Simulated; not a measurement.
# Tl2P4Zn2, PBE: a self-consistent calculation at fixed positions

Program: an electronic-structure code (development build), plane waves with its own PAW datasets. The cell is a known structure type with other elements put in, at an estimated volume. It was generated, and needn't be a real material.

## Input

Lengths are in Å, energies in eV and positions fractional. Keys for the starting density, mixing and convergence are left out.

```yaml
crystal:
  lattice:
    - [0.0, 0.0, 5.828806]
    - [3.746563, -3.746563, 2.914403]
    - [3.746563, 3.746563, -2.914403]
  atoms:
    - { symbol: Tl, position: [0.25, 0.0, 0.0] }
    - { symbol: Tl, position: [0.75, 0.0, 0.0] }
    - { symbol: P, position: [0.6667, 0.5, 0.8334] }
    - { symbol: P, position: [0.1667, 0.1666, 0.5] }
    - { symbol: P, position: [0.3333, 0.5, 0.1666] }
    - { symbol: P, position: [0.8333, 0.8334, 0.5] }
    - { symbol: Zn, position: [0.75, 0.5, 0.5] }
    - { symbol: Zn, position: [0.25, 0.5, 0.5] }
kpoints:
  mp_grid: { grid: [4, 4, 4], shift: [0.0, 0.0, 0.0] }
magnetization:
  spin_polarized: false
scf:
  occupations: { method: methfessel_paxton, width: 0.0423 }
  lower_state_search: "off"
hamiltonian:
  pseudopotentials: { kind: paw }
  xc: pbe
basis:
  ecutwfc: 420
```

## Result

- Free energy: -32544.5160 eV per cell, -4068.0645 eV per atom (its zero depends on the PAW datasets)
- Energy extrapolated to zero smearing: -32544.5157 eV per cell
- Valence electrons: 70
- k-points at the start of the run: 13
- Spin: not polarised

Electrons near each atom are the smooth valence density's integral over a sphere (radii in Å: Tl 1.40, P 1.39, Zn 1.40). The spheres may overlap, only waves up to 11 Å⁻¹ are summed, and the values aren't ionic charges.

| Atom | Electrons |
|---|---|
| Tl 1 | 11.27 |
| Tl 2 | 11.27 |
| P 3 | 4.32 |
| P 4 | 4.32 |
| P 5 | 4.32 |
| P 6 | 4.32 |
| Zn 7 | 11.76 |
| Zn 8 | 11.76 |

Long-wave Fourier components of the smooth valence density, as its integral over the cell times exp(-iG·r), in electrons:

| h k l | d, Å | Re | Im |
|---|---|---|---|
| 0 0 1 | 5.298 | -3.93 | 0.00 |
| 0 1 0 | 5.298 | -3.93 | 0.00 |
| 0 1 1 | 3.747 | 30.4 | 0.00 |
| 0 1 -1 | 3.747 | 30.4 | 0.00 |
| 2 1 -1 | 2.914 | -23.4 | 0.00 |
| 1 0 1 | 2.905 | -4.82 | 0.00 |
| 1 1 1 | 2.905 | 4.82 | 0.00 |
| 1 -1 0 | 2.905 | 4.82 | 0.00 |
| 1 0 -2 | 2.905 | 4.82 | 0.00 |
| 1 1 -2 | 2.905 | -4.82 | 0.00 |
| 1 2 0 | 2.905 | -4.82 | 0.00 |
| 1 2 -1 | 2.905 | 4.82 | 0.00 |
| 1 -1 -1 | 2.905 | -4.82 | 0.00 |
| 0 0 2 | 2.649 | 28.7 | 0.00 |

This state isn't known to be the ground state.
